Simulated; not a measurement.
# K2Cd, r2SCAN: a self-consistent calculation at fixed positions

Program: an electronic-structure code (development build), plane waves with its own PAW datasets. The cell is a known structure type with other elements put in, then strained and with its atoms displaced. It was generated, and needn't be a real material.

## Input

Lengths are in Å, energies in eV and positions fractional. Keys for the starting density, mixing and convergence are left out.

```yaml
crystal:
  lattice:
    - [0.017597, 4.233659, -0.00564]
    - [4.188424, 0.017597, 0.010562]
    - [2.083911, 2.135826, -7.545713]
  atoms:
    - { symbol: K, position: [0.406223, 0.400082, 0.230189] }
    - { symbol: K, position: [0.574497, 0.59917, 0.710044] }
    - { symbol: Cd, position: [0.933024, 0.923099, 0.008906] }
kpoints:
  mp_grid: { grid: [5, 5, 3], shift: [0.0, 0.0, 0.0] }
magnetization:
  spin_polarized: false
scf:
  occupations: { method: fermi_dirac }
  lower_state_search: "off"
hamiltonian:
  pseudopotentials: { kind: paw }
  xc: r2scan
basis:
  ecutwfc: 500
```

## Result

- Free energy: -11352.7966 eV per cell, -3784.2655 eV per atom (its zero depends on the PAW datasets)
- Energy extrapolated to zero smearing: -11352.7635 eV per cell
- Valence electrons: 38
- k-points at the start of the run: 38
- Spin: not polarised

Electrons near each atom are the smooth valence density's integral over a sphere (radii in Å: K 1.40, Cd 1.40). The spheres may overlap, only waves up to 11 Å⁻¹ are summed, and the values aren't ionic charges.

| Atom | Electrons |
|---|---|
| K 1 | 7.86 |
| K 2 | 7.82 |
| Cd 3 | 18.69 |

Long-wave Fourier components of the smooth valence density, as its integral over the cell times exp(-iG·r), in electrons:

| h k l | d, Å | Re | Im |
|---|---|---|---|
| 0 0 1 | 7.548 | 17.7 | -1.24 |
| 1 0 1 | 4.079 | 9.40 | 4.29 |
| 1 0 0 | 4.073 | 3.79 | 5.86 |
| 0 1 0 | 4.041 | 3.98 | 7.35 |
| 0 1 1 | 4.031 | 7.88 | 5.30 |
| 0 0 2 | 3.774 | 4.26 | -6.04 |
| 1 0 2 | 3.244 | 22.4 | 8.46 |
| 1 0 -1 | 3.235 | 18.5 | 5.74 |
| 0 1 -1 | 3.227 | 18.8 | 6.00 |
| 0 1 2 | 3.211 | 21.8 | 8.54 |
| 1 1 1 | 2.990 | 17.5 | 12.3 |
| 1 -1 0 | 2.965 | 23.2 | -0.26 |
| 1 1 0 | 2.781 | 11.6 | 10.3 |
| 1 1 2 | 2.778 | 4.47 | 6.97 |

This state isn't known to be the ground state.
